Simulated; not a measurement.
# Cs2C, PBE: a self-consistent calculation at fixed positions

Program: an electronic-structure code (development build), plane waves with its own PAW datasets. The cell is a known structure type with other elements put in, at an estimated volume. It was generated, and needn't be a real material.

## Input

Lengths are in Å, energies in eV and positions fractional. Keys for the starting density, mixing and convergence are left out.

```yaml
crystal:
  lattice:
    - [2.099926, 3.637175, 0.0]
    - [-2.099926, 3.637175, 0.0]
    - [0.0, -2.424783, 6.246491]
  atoms:
    - { symbol: Cs, position: [0.256, 0.256, 0.768] }
    - { symbol: Cs, position: [0.744, 0.744, 0.232] }
    - { symbol: C, position: [0.0, 0.0, 0.0] }
kpoints:
  mp_grid: { grid: [5, 5, 3], shift: [0.0, 0.0, 0.5] }
magnetization:
  spin_polarized: false
scf:
  occupations: { method: fermi_dirac, width: 0.0142 }
  lower_state_search: "off"
hamiltonian:
  pseudopotentials: { kind: paw }
  xc: pbe
basis:
  ecutwfc: 420
```

## Result

- Free energy: -11586.9987 eV per cell, -3862.3329 eV per atom (its zero depends on the PAW datasets)
- Energy extrapolated to zero smearing: -11586.9960 eV per cell
- Valence electrons: 22
- k-points at the start of the run: 24
- Spin: not polarised

Electrons near each atom are the smooth valence density's integral over a sphere (radii in Å: Cs 1.40, C 1.06). The spheres may overlap, only waves up to 11 Å⁻¹ are summed, and the values aren't ionic charges.

| Atom | Electrons |
|---|---|
| Cs 1 | 6.74 |
| Cs 2 | 6.74 |
| C 3 | 3.35 |

Long-wave Fourier components of the smooth valence density, as its integral over the cell times exp(-iG·r), in electrons:

| h k l | d, Å | Re | Im |
|---|---|---|---|
| 0 0 1 | 6.247 | 5.32 | 0.00 |
| 1 0 0 | 3.571 | 2.63 | 0.00 |
| 1 1 -1 | 3.571 | 2.63 | 0.00 |
| 0 1 0 | 3.571 | 2.63 | 0.00 |
| 1 0 -1 | 3.391 | -4.70 | 0.00 |
| 1 1 0 | 3.391 | -4.69 | 0.00 |
| 0 1 -1 | 3.391 | -4.70 | 0.00 |
| 0 0 2 | 3.123 | -3.88 | 0.00 |
| 1 0 1 | 2.873 | 7.60 | 0.00 |
| 1 1 -2 | 2.873 | 7.60 | 0.00 |
| 0 1 1 | 2.873 | 7.60 | 0.00 |
| 1 0 -2 | 2.610 | 1.22 | 0.00 |
| 0 1 -2 | 2.610 | 1.22 | 0.00 |
| 1 1 1 | 2.610 | 1.23 | 0.00 |

This state isn't known to be the ground state.
